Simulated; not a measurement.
# CsH, PBE: a self-consistent calculation at fixed positions

Program: an electronic-structure code (development build), plane waves with its own PAW datasets. The cell matches entry 9008622 of the Crystallography Open Database, at 0.984 times its volume per atom.

## Input

Lengths are in Å, energies in eV and positions fractional. Keys for the starting density, mixing and convergence are left out.

```yaml
crystal:
  lattice:
    - [0.0, 3.17060758, 3.17060758]
    - [3.17060758, 0.0, 3.17060758]
    - [3.17060758, 3.17060758, 0.0]
  atoms:
    - { symbol: Cs, position: [0.0, 0.0, 0.0], spin: 0.5 }
    - { symbol: H, position: [0.5, 0.5, 0.5], spin: 0.5 }
kpoints:
  mp_grid: { grid: [5, 5, 5], shift: [0.0, 0.0, 0.0] }
magnetization:
  spin_polarized: true
scf:
  occupations: { method: fermi_dirac, width: 0.0939 }
hamiltonian:
  pseudopotentials: { kind: paw }
  xc: pbe
basis:
  ecutwfc: 420
total_charge: -1.0
```

## Result

- Free energy: -5680.9867 eV per cell, -2840.4933 eV per atom (its zero depends on the PAW datasets)
- Energy extrapolated to zero smearing: -5680.9641 eV per cell
- Valence electrons: 11
- k-points at the start of the run: 10
- Spin: collinear
- Total spin moment of the cell: about 0.2 μB

Electrons near each atom are the smooth valence density's integral over a sphere (radii in Å: Cs 1.40, H 0.66). The spheres may overlap, only waves up to 11 Å⁻¹ are summed, and the values aren't ionic charges. The spin moments are the program's own, from other spheres that don't overlap.

| Atom | Electrons | Spin moment, μB |
|---|---|---|
| Cs 1 | 6.82 | 0.03 |
| H 2 | 0.60 | 0.01 |

Long-wave Fourier components of the smooth valence density, as its integral over the cell times exp(-iG·r), in electrons:

| h k l | d, Å | Re | Im |
|---|---|---|---|
| 0 0 1 | 3.661 | 3.22 | 0.00 |
| 0 1 0 | 3.661 | 3.22 | 0.00 |
| 1 0 0 | 3.661 | 3.22 | 0.00 |
| 1 1 1 | 3.661 | 3.22 | 0.00 |
| 0 1 1 | 3.171 | 4.10 | 0.00 |
| 1 0 1 | 3.171 | 4.10 | 0.00 |
| 1 1 0 | 3.171 | 4.10 | 0.00 |
| 1 2 1 | 2.242 | 1.77 | 0.00 |
| 2 1 1 | 2.242 | 1.77 | 0.00 |
| 0 1 -1 | 2.242 | 1.77 | 0.00 |
| 1 0 -1 | 2.242 | 1.77 | 0.00 |
| 1 1 2 | 2.242 | 1.77 | 0.00 |
| 1 -1 0 | 2.242 | 1.77 | 0.00 |
| 0 1 2 | 1.912 | 0.02 | 0.00 |

This state isn't known to be the ground state.
